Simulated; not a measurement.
# Bi4O8Cl2Gd2, PBE: a self-consistent calculation at fixed positions

Program: an electronic-structure code (development build), plane waves with its own PAW datasets. The cell is a slab in vacuum. It was generated, and needn't be a real material.

## Input

Lengths are in Å, energies in eV and positions fractional. Keys for the starting density, mixing and convergence are left out.

```yaml
crystal:
  lattice:
    - [9.814335, 0.0, 0.0]
    - [0.015185, 3.913852, 0.0]
    - [0.0, 0.0, 19.847601]
  atoms:
    - { symbol: Bi, position: [0.38232, 0.468373, 0.118028] }
    - { symbol: Bi, position: [0.538881, 0.526095, 0.288478] }
    - { symbol: Bi, position: [0.73094, 0.40504, 0.029307] }
    - { symbol: Bi, position: [0.91613, 0.5198, 0.21791] }
    - { symbol: O, position: [0.31266, 0.037716, 0.142528] }
    - { symbol: O, position: [0.44309, 0.998821, 0.316162] }
    - { symbol: O, position: [0.210651, 0.453011, 0.059638] }
    - { symbol: O, position: [0.364863, 0.536283, 0.227277] }
    - { symbol: O, position: [0.867191, 0.016921, 0.020681] }
    - { symbol: O, position: [0.024096, 0.003218, 0.188057] }
    - { symbol: O, position: [0.929464, 0.508017, 0.110775] }
    - { symbol: O, position: [0.081008, 0.53689, 0.28996] }
    - { symbol: Cl, position: [0.650417, 0.057607, 0.161336] }
    - { symbol: Cl, position: [0.806799, 0.93124, 0.354086] }
    - { symbol: Gd, position: [0.079064, 0.952051, 0.071592] }
    - { symbol: Gd, position: [0.228418, 0.988444, 0.251446] }
kpoints:
  mp_grid: { grid: [2, 5, 1], shift: [0.5, 0.5, 0.0] }
magnetization:
  spin_polarized: false
scf:
  occupations: { method: fermi_dirac }
  lower_state_search: "off"
hamiltonian:
  pseudopotentials: { kind: paw }
  xc: pbe
basis:
  ecutwfc: 420
```

## Result

- Free energy: -74938.9134 eV per cell, -4683.6821 eV per atom (its zero depends on the PAW datasets)
- Energy extrapolated to zero smearing: -74938.1187 eV per cell
- Valence electrons: 158
- k-points at the start of the run: 5
- Spin: not polarised

Electrons near each atom are the smooth valence density's integral over a sphere (radii in Å: Bi 1.40, O 0.95, Cl 1.28, Gd 1.40). The spheres may overlap, only waves up to 11 Å⁻¹ are summed, and the values aren't ionic charges.

| Atom | Electrons |
|---|---|
| Bi 1 | 13.21 |
| Bi 2 | 12.70 |
| Bi 3 | 12.67 |
| Bi 4 | 12.77 |
| O 5 | 5.82 |
| O 6 | 5.60 |
| O 7 | 5.69 |
| O 8 | 5.74 |
| O 9 | 5.60 |
| O 10 | 5.65 |
| O 11 | 5.59 |
| O 12 | 5.53 |
| Cl 13 | 6.16 |
| Cl 14 | 6.08 |
| Gd 15 | 15.79 |
| Gd 16 | 15.80 |

Long-wave Fourier components of the smooth valence density, as its integral over the cell times exp(-iG·r), in electrons:

| h k l | d, Å | Re | Im |
|---|---|---|---|
| 0 0 1 | 19.848 | 58.7 | -112 |
| 0 0 2 | 9.924 | -31.0 | -45.9 |
| 1 0 0 | 9.814 | 12.4 | -12.8 |
| 1 0 1 | 8.797 | -1.53 | -5.83 |
| 1 0 -1 | 8.797 | 34.8 | 0.23 |
| 1 0 2 | 6.978 | -3.13 | 4.98 |
| 1 0 -2 | 6.978 | 25.3 | 34.7 |
| 0 0 3 | 6.616 | 9.13 | -1.12 |
| 1 0 3 | 5.486 | 3.63 | 6.57 |
| 1 0 -3 | 5.486 | -9.10 | 24.6 |
| 0 0 4 | 4.962 | 16.3 | -33.0 |
| 2 0 0 | 4.907 | -0.42 | 9.75 |
| 2 0 1 | 4.764 | 1.37 | -4.84 |
| 2 0 -1 | 4.764 | -16.9 | 8.80 |

This state isn't known to be the ground state.
